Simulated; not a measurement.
# NCu2, LDA: a self-consistent calculation at fixed positions

Program: an electronic-structure code (development build), plane waves with its own PAW datasets. The cell is a known structure type with other elements put in, at an estimated volume. It was generated, and needn't be a real material.

## Input

Lengths are in Å, energies in eV and positions fractional. Keys for the starting density, mixing and convergence are left out.

```yaml
crystal:
  lattice:
    - [0.0, 2.42803278, 2.42803278]
    - [2.42803278, 0.0, 2.42803278]
    - [2.42803278, 2.42803278, 0.0]
  atoms:
    - { symbol: "N", position: [0.0, 0.0, 0.0] }
    - { symbol: Cu, position: [0.25, 0.25, 0.25], spin: 1, spin_axis: [1.0, 0.0, 0.0] }
    - { symbol: Cu, position: [0.75, 0.75, 0.75], spin: 1, spin_axis: [1.0, 0.0, 0.0] }
kpoints:
  mp_grid: { grid: [6, 6, 6], shift: [0.0, 0.0, 0.0] }
magnetization:
  noncollinear: true
  spin_orbit: false
  spin_spiral: { q: [0.15, 0.469, -0.171] }
scf:
  occupations: { method: fermi_dirac, width: 0.017 }
hamiltonian:
  pseudopotentials: { kind: paw }
  xc: lda
basis:
  ecutwfc: 420
```

## Result

- Free energy: -13483.1003 eV per cell, -4494.3668 eV per atom (its zero depends on the PAW datasets)
- Energy extrapolated to zero smearing: -13483.0992 eV per cell
- Valence electrons: 43
- k-points at the start of the run: 112
- Spin: spinor wavefunctions, with every site's spin moment under 0.01 μB

Electrons near each atom are the smooth valence density's integral over a sphere (radii in Å: N 1.02, Cu 1.40). The spheres may overlap, only waves up to 11 Å⁻¹ are summed, and the values aren't ionic charges.

| Atom | Electrons |
|---|---|
| N 1 | 4.79 |
| Cu 2 | 19.29 |
| Cu 3 | 19.29 |

Long-wave Fourier components of the smooth valence density, as its integral over the cell times exp(-iG·r), in electrons:

| h k l | d, Å | Re | Im |
|---|---|---|---|
| 0 0 1 | 2.804 | 3.13 | 0.00 |
| 0 1 0 | 2.804 | 3.13 | 0.00 |
| 1 0 0 | 2.804 | 3.13 | 0.00 |
| 1 1 1 | 2.804 | 3.14 | 0.00 |
| 0 1 1 | 2.428 | -23.4 | 0.00 |
| 1 0 1 | 2.428 | -23.4 | 0.00 |
| 1 1 0 | 2.428 | -23.4 | 0.00 |
| 1 2 1 | 1.717 | 21.3 | 0.00 |
| 2 1 1 | 1.717 | 21.3 | 0.00 |
| 0 1 -1 | 1.717 | 21.3 | 0.00 |
| 1 0 -1 | 1.717 | 21.3 | 0.00 |
| 1 1 2 | 1.717 | 21.3 | 0.00 |
| 1 -1 0 | 1.717 | 21.3 | 0.00 |
| 0 1 2 | 1.464 | 0.91 | 0.00 |

This state isn't known to be the ground state.
